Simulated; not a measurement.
# Cs2Hg2F6, PBE: a self-consistent calculation at fixed positions

Program: an electronic-structure code (development build), plane waves with its own PAW datasets. The cell is strained, with displaced atoms. It was generated, and needn't be a real material.

## Input

Lengths are in Å, energies in eV and positions fractional. Keys for the starting density, mixing and convergence are left out.

```yaml
crystal:
  lattice:
    - [4.368306, 0.045563, -4.433597]
    - [0.013597, 4.380629, -0.031966]
    - [4.343512, -0.018369, 4.408804]
  atoms:
    - { symbol: Cs, position: [0.00181, 0.998817, 0.995427] }
    - { symbol: Cs, position: [0.490699, 0.003122, 0.502765] }
    - { symbol: Hg, position: [0.004518, 0.513204, 0.498166] }
    - { symbol: Hg, position: [0.50589, 0.479526, 0.006381] }
    - { symbol: F, position: [0.245334, 0.509845, 0.728235] }
    - { symbol: F, position: [0.741981, 0.501474, 0.255487] }
    - { symbol: F, position: [0.010641, 0.989333, 0.508126] }
    - { symbol: F, position: [0.498622, 0.988247, 0.998179] }
    - { symbol: F, position: [0.257909, 0.505997, 0.263364] }
    - { symbol: F, position: [0.750698, 0.496477, 0.739851] }
kpoints:
  mp_grid: { grid: [3, 4, 3], shift: [0.5, 0.0, 0.0] }
magnetization:
  spin_polarized: false
scf:
  occupations: { method: fermi_dirac }
  lower_state_search: "off"
hamiltonian:
  pseudopotentials: { kind: paw }
  xc: pbe
basis:
  ecutwfc: 420
```

## Result

- Free energy: -43820.1445 eV per cell, -4382.0145 eV per atom (its zero depends on the PAW datasets)
- Energy extrapolated to zero smearing: -43820.1430 eV per cell
- Valence electrons: 100
- k-points at the start of the run: 19
- Spin: not polarised

Electrons near each atom are the smooth valence density's integral over a sphere (radii in Å: Cs 1.40, Hg 1.40, F 0.96). The spheres may overlap, only waves up to 11 Å⁻¹ are summed, and the values aren't ionic charges.

| Atom | Electrons |
|---|---|
| Cs 1 | 6.72 |
| Cs 2 | 6.73 |
| Hg 3 | 18.76 |
| Hg 4 | 18.59 |
| F 5 | 6.72 |
| F 6 | 6.72 |
| F 7 | 6.72 |
| F 8 | 6.71 |
| F 9 | 6.71 |
| F 10 | 6.70 |

Long-wave Fourier components of the smooth valence density, as the integral over the cell of the density times exp(-iG·r), in electrons:

| h k l | d, Å | Re | Im |
|---|---|---|---|
| 1 0 0 | 6.223 | -0.46 | -0.82 |
| 0 0 1 | 6.188 | -2.20 | -0.21 |
| 1 0 -1 | 4.421 | -33.6 | 0.81 |
| 0 1 0 | 4.380 | -33.4 | 0.66 |
| 1 0 1 | 4.356 | -33.5 | 3.97 |
| 1 1 0 | 3.607 | 1.12 | 2.17 |
| 0 1 -1 | 3.585 | 1.99 | -4.20 |
| 0 1 1 | 3.566 | 1.91 | -1.55 |
| 1 -1 0 | 3.558 | -0.47 | -3.88 |
| 1 1 -1 | 3.134 | 20.8 | -0.73 |
| 2 0 0 | 3.111 | 20.9 | -2.30 |
| 1 1 1 | 3.098 | 20.7 | -1.79 |
| 0 0 2 | 3.094 | 21.0 | -1.98 |
| 1 -1 -1 | 3.089 | 20.6 | 0.35 |

This state isn't known to be the ground state.
